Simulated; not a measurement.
# Sr2As2Br2, r2SCAN0: a self-consistent calculation at fixed positions

Program: an electronic-structure code (development build), plane waves with its own PAW datasets. The cell is a known structure type with other elements put in, at an estimated volume. It was generated, and needn't be a real material.

## Input

Lengths are in Å, energies in eV and positions fractional. Keys for the starting density, mixing and convergence are left out.

```yaml
crystal:
  lattice:
    - [4.704026, 0.0, 0.0]
    - [0.0, 4.704026, 0.0]
    - [0.0, 0.0, 7.655895]
  atoms:
    - { symbol: Sr, position: [0.0, 0.5, 0.175] }
    - { symbol: Sr, position: [0.5, 0.0, 0.825] }
    - { symbol: As, position: [0.0, 0.0, 0.0] }
    - { symbol: As, position: [0.5, 0.5, 0.0] }
    - { symbol: Br, position: [0.0, 0.5, 0.67] }
    - { symbol: Br, position: [0.5, 0.0, 0.33] }
kpoints:
  mp_grid: { grid: [2, 2, 2], shift: [0, 0, 0] }
magnetization:
  spin_polarized: false
scf:
  occupations: { method: fermi_dirac }
hamiltonian:
  pseudopotentials: { kind: paw }
  xc: r2scan0
basis:
  ecutwfc: 500
```

## Result

The hybrid ran on the mesh above. Its free energy and density were then corrected to a 4×4×3 mesh, by adding the change that an r2SCAN run showed between the two meshes.

- Free energy: -22424.1493 eV per cell, -3737.3582 eV per atom (its zero depends on the PAW datasets)
- Valence electrons: 64
- k-points at the start of the run: 6
- Spin: not polarised

Electrons near each atom are the smooth valence density's integral over a sphere (radii in Å: Sr 1.40, As 1.40, Br 1.40). The spheres may overlap, only waves up to 11 Å⁻¹ are summed, and the values aren't ionic charges.

| Atom | Electrons |
|---|---|
| Sr 1 | 8.25 |
| Sr 2 | 8.25 |
| As 3 | 14.10 |
| As 4 | 14.10 |
| Br 5 | 6.04 |
| Br 6 | 6.04 |

Long-wave Fourier components of the smooth valence density, as its integral over the cell times exp(-iG·r), in electrons:

| h k l | d, Å | Re | Im |
|---|---|---|---|
| 0 0 1 | 7.656 | 29.8 | 0.00 |
| 0 1 1 | 4.008 | 0.00 | 3.24 |
| 0 1 -1 | 4.008 | 0.00 | -3.24 |
| 1 0 1 | 4.008 | 0.00 | -3.24 |
| 1 0 -1 | 4.008 | 0.00 | 3.24 |
| 0 0 2 | 3.828 | 11.9 | 0.00 |
| 1 1 0 | 3.326 | 4.30 | 0.00 |
| 1 -1 0 | 3.326 | 4.30 | 0.00 |
| 1 1 1 | 3.051 | 18.9 | 0.00 |
| 1 1 -1 | 3.051 | 18.9 | 0.00 |
| 1 -1 1 | 3.051 | 18.9 | 0.00 |
| 1 -1 -1 | 3.051 | 18.9 | 0.00 |
| 0 1 2 | 2.969 | 0.00 | 12.3 |
| 0 1 -2 | 2.969 | 0.00 | -12.3 |

This state isn't known to be the ground state.
